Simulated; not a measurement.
# Mg2F6As, r2SCAN50: a self-consistent calculation at fixed positions

Program: an electronic-structure code (development build), plane waves with its own PAW datasets. The cell is a crystal's, with a point defect. It was generated, and needn't be a real material.

## Input

Lengths are in Å, energies in eV and positions fractional. Keys for the starting density, mixing and convergence are left out.

```yaml
crystal:
  lattice:
    - [2.522201, 3.729259, 0.022148]
    - [2.651578, -3.815106, -0.114222]
    - [0.135042, -0.132714, -7.280044]
  atoms:
    - { symbol: Mg, position: [0.219517, 0.813506, 0.759246] }
    - { symbol: Mg, position: [0.733896, 0.214689, 0.257772] }
    - { symbol: F, position: [0.62731, 0.72643, 0.734817] }
    - { symbol: F, position: [0.698917, 0.58249, 0.249025] }
    - { symbol: F, position: [0.068333, 0.437939, 0.930829] }
    - { symbol: F, position: [0.05135, 0.473728, 0.575605] }
    - { symbol: F, position: [0.478427, 0.012798, 0.075885] }
    - { symbol: F, position: [0.466645, 0.069424, 0.42678] }
    - { symbol: As, position: [0.477036, 0.489177, 0.978935] }
kpoints:
  mp_grid: { grid: [3, 3, 2], shift: [0, 0, 0] }
magnetization:
  spin_polarized: false
scf:
  occupations: { method: fermi_dirac }
hamiltonian:
  pseudopotentials: { kind: paw }
  xc: r2scan50
total_charge: -1
basis:
  ecutwfc: 500
```

## Result

The hybrid ran on the mesh above. Its free energy and density were then corrected to a 4×4×3 mesh, by adding the change that an r2SCAN run showed between the two meshes.

- Free energy: -13565.2276 eV per cell, -1507.2475 eV per atom (its zero depends on the PAW datasets)
- Valence electrons: 78
- k-points at the start of the run: 10
- Spin: not polarised

Electrons near each atom are the smooth valence density's integral over a sphere (radii in Å: Mg 1.40, F 0.96, As 1.40). The spheres may overlap, only waves up to 11 Å⁻¹ are summed, and the values aren't ionic charges.

| Atom | Electrons |
|---|---|
| Mg 1 | 9.05 |
| Mg 2 | 10.91 |
| F 3 | 6.79 |
| F 4 | 6.84 |
| F 5 | 6.86 |
| F 6 | 6.77 |
| F 7 | 6.84 |
| F 8 | 6.86 |
| As 9 | 14.38 |

Long-wave Fourier components of the smooth valence density, as its integral over the cell times exp(-iG·r), in electrons:

| h k l | d, Å | Re | Im |
|---|---|---|---|
| 0 0 1 | 7.273 | 12.8 | 1.62 |
| 0 1 0 | 4.330 | -13.6 | 1.48 |
| 1 0 0 | 4.199 | -18.6 | 2.22 |
| 0 1 1 | 3.805 | -27.0 | -6.10 |
| 1 -1 0 | 3.769 | -13.9 | -0.97 |
| 1 0 1 | 3.651 | 6.88 | 6.15 |
| 0 1 -1 | 3.641 | 6.84 | 6.39 |
| 0 0 2 | 3.636 | -1.50 | 2.92 |
| 1 0 -1 | 3.623 | -28.3 | -11.8 |
| 1 -1 -1 | 3.396 | 18.3 | -0.16 |
| 1 -1 1 | 3.299 | 2.45 | 7.23 |
| 0 1 2 | 2.856 | -4.37 | -13.1 |
| 1 0 2 | 2.761 | -2.51 | -15.8 |
| 1 0 -2 | 2.737 | -6.46 | -11.5 |

This state isn't known to be the ground state.
